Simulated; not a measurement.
# H4Mo6O2K2, PBE: a self-consistent calculation at fixed positions

Program: an electronic-structure code (development build), plane waves with its own PAW datasets. The cell is a known structure type with other elements put in, then strained and with its atoms displaced. It was generated, and needn't be a real material.

## Input

Lengths are in Å, energies in eV and positions fractional. Keys for the starting density, mixing and convergence are left out.

```yaml
crystal:
  lattice:
    - [3.846394, 0.019716, 0.04441]
    - [0.042793, 8.019792, -0.043379]
    - [0.345799, -0.035983, 7.183533]
  atoms:
    - { symbol: H, position: [0.387671, 0.793029, 0.373157] }
    - { symbol: H, position: [0.875702, 0.206975, 0.878963] }
    - { symbol: H, position: [0.368817, 0.656524, 0.341647] }
    - { symbol: H, position: [0.886132, 0.351818, 0.833651] }
    - { symbol: Mo, position: [0.393349, 0.031201, 1.0] }
    - { symbol: Mo, position: [0.88953, 0.966563, 0.504041] }
    - { symbol: O, position: [0.395574, 0.734712, 0.288659] }
    - { symbol: O, position: [0.893175, 0.261084, 0.792693] }
    - { symbol: Mo, position: [0.924582, 0.459893, 0.405709] }
    - { symbol: Mo, position: [0.427564, 0.548841, 0.908893] }
    - { symbol: K, position: [0.90662, 0.769575, 0.121376] }
    - { symbol: K, position: [0.399571, 0.240203, 0.622976] }
    - { symbol: Mo, position: [0.169444, 0.246512, 0.207961] }
    - { symbol: Mo, position: [0.671515, 0.756745, 0.698908] }
kpoints:
  mp_grid: { grid: [5, 3, 3], shift: [0.5, 0.0, 0.5] }
magnetization:
  spin_polarized: false
scf:
  occupations: { method: fermi_dirac }
  lower_state_search: "off"
hamiltonian:
  pseudopotentials: { kind: paw }
  xc: pbe
basis:
  ecutwfc: 420
```

## Result

- Free energy: -33978.2968 eV per cell, -2427.0212 eV per atom (its zero depends on the PAW datasets)
- Energy extrapolated to zero smearing: -33977.9999 eV per cell
- Valence electrons: 118
- k-points at the start of the run: 23
- Spin: not polarised

Electrons near each atom are the smooth valence density's integral over a sphere (radii in Å: H 0.66, Mo 1.40, O 0.95, K 1.40). The spheres may overlap, only waves up to 11 Å⁻¹ are summed, and the values aren't ionic charges.

| Atom | Electrons |
|---|---|
| H 1 | 1.82 |
| H 2 | 1.81 |
| H 3 | 1.91 |
| H 4 | 1.72 |
| Mo 5 | 12.46 |
| Mo 6 | 12.51 |
| O 7 | 6.48 |
| O 8 | 6.44 |
| Mo 9 | 12.48 |
| Mo 10 | 12.43 |
| K 11 | 8.20 |
| K 12 | 8.19 |
| Mo 13 | 12.62 |
| Mo 14 | 12.64 |

Long-wave Fourier components of the smooth valence density, as its integral over the cell times exp(-iG·r), in electrons:

| h k l | d, Å | Re | Im |
|---|---|---|---|
| 0 1 0 | 8.019 | 1.29 | 0.81 |
| 0 0 1 | 7.179 | -0.35 | -0.07 |
| 0 1 -1 | 5.378 | 3.02 | -0.65 |
| 0 1 1 | 5.320 | -2.32 | 0.49 |
| 0 2 0 | 4.010 | -9.06 | 0.28 |
| 1 0 0 | 3.840 | 0.01 | 0.22 |
| 0 0 2 | 3.589 | 1.32 | 1.69 |
| 0 2 -1 | 3.517 | -3.21 | -13.2 |
| 0 2 1 | 3.485 | 3.55 | -13.4 |
| 1 1 0 | 3.478 | -14.6 | -9.60 |
| 1 0 1 | 3.473 | -27.8 | -29.2 |
| 1 -1 0 | 3.448 | 14.6 | 10.3 |
| 1 0 -1 | 3.305 | -1.15 | -0.61 |
| 0 1 -2 | 3.289 | 10.1 | 18.3 |

This state isn't known to be the ground state.
